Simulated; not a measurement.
# SY, r2SCAN: a self-consistent calculation at fixed positions

Program: an electronic-structure code (development build), plane waves with its own PAW datasets. The cell is a known structure type with other elements put in, then strained and with its atoms displaced. It was generated, and needn't be a real material.

## Input

Lengths are in Å, energies in eV and positions fractional. Keys for the starting density, mixing and convergence are left out.

```yaml
crystal:
  lattice:
    - [0.057874, 2.811649, 2.822313]
    - [2.702793, 0.050242, 2.829944]
    - [2.765249, 2.881737, -0.012214]
  atoms:
    - { symbol: S, position: [0.522168, 0.438855, 0.435312] }
    - { symbol: "Y", position: [0.017597, 0.030545, 0.995188] }
kpoints:
  mp_grid: { grid: [6, 6, 6], shift: [0.5, 0.5, 0.5] }
magnetization:
  spin_polarized: false
scf:
  occupations: { method: fermi_dirac }
  lower_state_search: "off"
hamiltonian:
  pseudopotentials: { kind: paw }
  xc: r2scan
basis:
  ecutwfc: 500
```

## Result

- Free energy: -4768.9598 eV per cell, -2384.4799 eV per atom (its zero depends on the PAW datasets)
- Energy extrapolated to zero smearing: -4768.9377 eV per cell
- Valence electrons: 17
- k-points at the start of the run: 108
- Spin: not polarised

Electrons near each atom are the smooth valence density's integral over a sphere (radii in Å: S 1.32, Y 1.40). The spheres may overlap, only waves up to 11 Å⁻¹ are summed, and the values aren't ionic charges.

| Atom | Electrons |
|---|---|
| S 1 | 5.64 |
| Y 2 | 9.11 |

Long-wave Fourier components of the smooth valence density, as its integral over the cell times exp(-iG·r), in electrons:

| h k l | d, Å | Re | Im |
|---|---|---|---|
| 0 0 1 | 3.271 | 2.95 | -1.08 |
| 1 1 1 | 3.253 | 3.15 | -3.47 |
| 0 1 0 | 3.173 | 2.78 | -2.22 |
| 1 0 0 | 3.162 | 2.62 | -0.21 |
| 1 1 0 | 2.832 | 7.06 | -0.89 |
| 1 0 1 | 2.820 | 7.20 | 0.23 |
| 0 1 1 | 2.703 | 6.03 | 0.81 |
| 0 1 -1 | 2.005 | 3.63 | -0.65 |
| 1 1 2 | 1.995 | 3.10 | 0.06 |
| 2 1 1 | 1.991 | 3.34 | -0.65 |
| 1 0 -1 | 1.957 | 3.20 | -0.77 |
| 1 2 1 | 1.954 | 2.75 | -0.56 |
| 1 -1 0 | 1.910 | 3.05 | -0.14 |
| 1 0 2 | 1.719 | 1.81 | -0.26 |

This state isn't known to be the ground state.
